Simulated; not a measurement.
# NiCl2, a composed functional: a self-consistent calculation at fixed positions

Program: an electronic-structure code (development build), plane waves with its own PAW datasets. The cell is a known structure type with other elements put in, then strained and with its atoms displaced. It was generated, and needn't be a real material.

## Input

Lengths are in Å, energies in eV and positions fractional. Keys for the starting density, mixing and convergence are left out.

```yaml
crystal:
  lattice:
    - [1.686923, 3.135251, 0.007853]
    - [-1.613448, 3.09283, 0.064794]
    - [-0.09562, 0.070434, 5.770671]
  atoms:
    - { symbol: Ni, position: [0.002586, 0.988616, 0.00838], spin: 2.0 }
    - { symbol: Cl, position: [0.323157, 0.349588, 0.244417] }
    - { symbol: Cl, position: [0.654745, 0.680019, 0.75187] }
kpoints:
  mp_grid: { grid: [4, 4, 2], shift: [0, 0, 0] }
magnetization:
  spin_polarized: true
scf:
  occupations: { method: fermi_dirac, width: 0.0233 }
hamiltonian:
  pseudopotentials: { kind: paw }
  xc: { exchange: pbe, correlation: pbe, exx: { coeff: 0.268 } }
basis:
  ecutwfc: 420
```

## Result

The hybrid ran on the mesh above. Its free energy and density were then corrected to a 6×6×3 mesh, by adding the change that a PBE run showed between the two meshes.

- Free energy: -8002.0514 eV per cell, -2667.3505 eV per atom (its zero depends on the PAW datasets)
- Valence electrons: 32
- k-points at the start of the run: 20
- Spin: collinear
- Total spin moment of the cell: about 2.0 μB

Electrons near each atom are the smooth valence density's integral over a sphere (radii in Å: Ni 1.38, Cl 1.28). The spheres may overlap, only waves up to 11 Å⁻¹ are summed, and the values aren't ionic charges. The spin moments are the program's own, from other spheres that don't overlap.

| Atom | Electrons | Spin moment, μB |
|---|---|---|
| Ni 1 | 17.17 | 1.69 |
| Cl 2 | 6.31 | 0.12 |
| Cl 3 | 6.26 | 0.13 |

Long-wave Fourier components of the smooth valence density, as its integral over the cell times exp(-iG·r), in electrons:

| h k l | d, Å | Re | Im |
|---|---|---|---|
| 0 0 1 | 5.767 | 16.6 | -0.83 |
| 1 1 0 | 3.113 | 10.0 | 0.84 |
| 1 0 0 | 2.945 | 9.87 | -0.46 |
| 0 1 0 | 2.884 | 9.77 | 1.26 |
| 0 0 2 | 2.883 | 6.53 | -1.55 |
| 1 1 1 | 2.768 | 18.2 | -0.03 |
| 1 1 -1 | 2.712 | 7.35 | 1.58 |
| 1 0 -1 | 2.643 | 17.4 | 0.74 |
| 0 1 1 | 2.623 | 7.63 | 0.66 |
| 1 0 1 | 2.603 | 7.59 | -1.27 |
| 0 1 -1 | 2.538 | 16.6 | 1.07 |
| 1 1 2 | 2.142 | 12.9 | -0.56 |
| 1 1 -2 | 2.090 | 12.0 | 1.68 |
| 0 1 2 | 2.083 | 12.2 | -0.46 |

This state isn't known to be the ground state.
